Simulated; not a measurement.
# Sr4N2Br2, PBE: a self-consistent calculation at fixed positions

Program: an electronic-structure code (development build), plane waves with its own PAW datasets. The cell is strained, with displaced atoms. It was generated, and needn't be a real material.

## Input

Lengths are in Å, energies in eV and positions fractional. Keys for the starting density, mixing and convergence are left out.

```yaml
crystal:
  lattice:
    - [6.051856, 3.31538, 0.208132]
    - [-2.184155, 3.604408, 0.028835]
    - [2.183236, 1.262576, 7.417965]
  atoms:
    - { symbol: Sr, position: [0.285585, 0.49845, 0.673555] }
    - { symbol: Sr, position: [0.767797, 0.994166, 0.688085] }
    - { symbol: Sr, position: [0.227227, 0.013716, 0.316407] }
    - { symbol: Sr, position: [0.726607, 0.503457, 0.313912] }
    - { symbol: "N", position: [0.989627, 0.494715, 0.503133] }
    - { symbol: "N", position: [0.496907, 0.987151, 0.508772] }
    - { symbol: Br, position: [0.00483, 0.021851, 0.005031] }
    - { symbol: Br, position: [0.509129, 0.466445, 0.997411] }
kpoints:
  mp_grid: { grid: [3, 4, 3], shift: [0.5, 0.0, 0.0] }
magnetization:
  spin_polarized: false
scf:
  occupations: { method: fermi_dirac }
  lower_state_search: "off"
hamiltonian:
  pseudopotentials: { kind: paw }
  xc: pbe
basis:
  ecutwfc: 420
```

## Result

- Free energy: -20521.0905 eV per cell, -2565.1363 eV per atom (its zero depends on the PAW datasets)
- Energy extrapolated to zero smearing: -20521.0904 eV per cell
- Valence electrons: 64
- k-points at the start of the run: 19
- Spin: not polarised

Electrons near each atom are the smooth valence density's integral over a sphere (radii in Å: Sr 1.40, N 1.02, Br 1.40). The spheres may overlap, only waves up to 11 Å⁻¹ are summed, and the values aren't ionic charges.

| Atom | Electrons |
|---|---|
| Sr 1 | 8.08 |
| Sr 2 | 8.07 |
| Sr 3 | 8.05 |
| Sr 4 | 8.06 |
| N 5 | 4.59 |
| N 6 | 4.62 |
| Br 7 | 6.12 |
| Br 8 | 6.13 |

Long-wave Fourier components of the smooth valence density, as the integral over the cell of the density times exp(-iG·r), in electrons:

| h k l | d, Å | Re | Im |
|---|---|---|---|
| 0 0 1 | 7.338 | -11.7 | 0.10 |
| 1 0 0 | 6.460 | -0.90 | 0.54 |
| 1 0 1 | 6.003 | 0.09 | -0.53 |
| 0 1 0 | 4.210 | 0.03 | -1.62 |
| 1 0 -1 | 4.176 | 0.71 | 1.43 |
| 1 0 2 | 3.816 | -0.17 | -0.19 |
| 0 1 1 | 3.677 | -0.04 | -1.25 |
| 0 0 2 | 3.669 | 1.03 | -1.11 |
| 0 1 -1 | 3.627 | 0.94 | -1.70 |
| 1 -1 0 | 3.604 | 3.62 | -0.47 |
| 1 -1 1 | 3.496 | -5.96 | -1.43 |
| 1 1 0 | 3.455 | 1.68 | -0.93 |
| 2 0 1 | 3.433 | 1.54 | -1.08 |
| 1 1 1 | 3.400 | -5.44 | 0.66 |

This state isn't known to be the ground state.
